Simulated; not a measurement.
# MoS2Ag, PBE with spin-orbit coupling: a self-consistent calculation at fixed positions

Program: an electronic-structure code (development build), plane waves with its own PAW datasets. The cell is a known structure type with other elements put in, at an estimated volume. It was generated, and needn't be a real material.

## Input

Lengths are in Å, energies in eV and positions fractional. Keys for the starting density, mixing and convergence are left out.

```yaml
crystal:
  lattice:
    - [3.573907, 0.0, 0.0]
    - [-1.786954, 3.0951, 0.0]
    - [-1.786954, 1.0317, 6.995832]
  atoms:
    - { symbol: Mo, position: [0.0, 0.0, 0.0], spin: 2, spin_axis: [-0.245, 0.14145, 0.95915] }
    - { symbol: S, position: [0.73, 0.27, 0.19] }
    - { symbol: S, position: [0.274, 0.726, 0.822] }
    - { symbol: Ag, position: [0.155, 0.845, 0.465] }
kpoints:
  mp_grid: { grid: [6, 6, 3], shift: [0.5, 0.5, 0.0] }
magnetization:
  noncollinear: true
  spin_orbit: true
scf:
  occupations: { method: fermi_dirac }
hamiltonian:
  pseudopotentials: { kind: paw_fr }
  xc: pbe
basis:
  ecutwfc: 420
```

## Result

- Free energy: -14355.0214 eV per cell, -3588.7554 eV per atom (its zero depends on the PAW datasets)
- Energy extrapolated to zero smearing: -14354.9697 eV per cell
- Valence electrons: 45
- k-points at the start of the run: 108
- Spin: spinor wavefunctions
- Total spin moment of the cell: about (0.0, 0.0, 0.5) μB

Electrons near each atom are the smooth valence density's integral over a sphere (radii in Å: Mo 1.40, S 1.32, Ag 1.40). The spheres may overlap, only waves up to 11 Å⁻¹ are summed, and the values aren't ionic charges. The spin moments are the program's own, under a smooth weight round each atom that overlaps its neighbours', so an atom can show some of a neighbour's spin and they needn't add up to the total.

| Atom | Electrons | Spin moment (x, y, z), μB |
|---|---|---|
| Mo 1 | 12.78 | 0.01, -0.01, 0.33 |
| S 2 | 5.50 | 0.00, 0.00, 0.03 |
| S 3 | 5.57 | 0.00, 0.00, 0.03 |
| Ag 4 | 17.91 | 0.00, 0.00, 0.01 |

Long-wave Fourier components of the smooth valence density, as its integral over the cell times exp(-iG·r), in electrons:

| h k l | d, Å | Re | Im |
|---|---|---|---|
| 0 0 1 | 6.996 | -0.55 | -3.94 |
| 0 0 2 | 3.498 | 17.0 | 6.25 |
| 0 1 0 | 3.062 | 14.3 | 10.6 |
| 1 -1 -1 | 3.062 | 14.3 | 10.6 |
| 1 0 0 | 3.062 | 14.3 | -10.6 |
| 0 1 1 | 2.969 | -1.93 | -11.5 |
| 1 -1 0 | 2.969 | -1.93 | -11.5 |
| 1 0 -1 | 2.969 | -1.93 | 11.5 |
| 0 1 -1 | 2.666 | 1.83 | -7.71 |
| 1 -1 -2 | 2.666 | 1.83 | -7.71 |
| 1 0 1 | 2.666 | 1.83 | 7.71 |
| 0 1 2 | 2.491 | 5.60 | 10.8 |
| 1 -1 1 | 2.491 | 5.60 | 10.8 |
| 1 0 -2 | 2.491 | 5.60 | -10.8 |

This state isn't known to be the ground state.
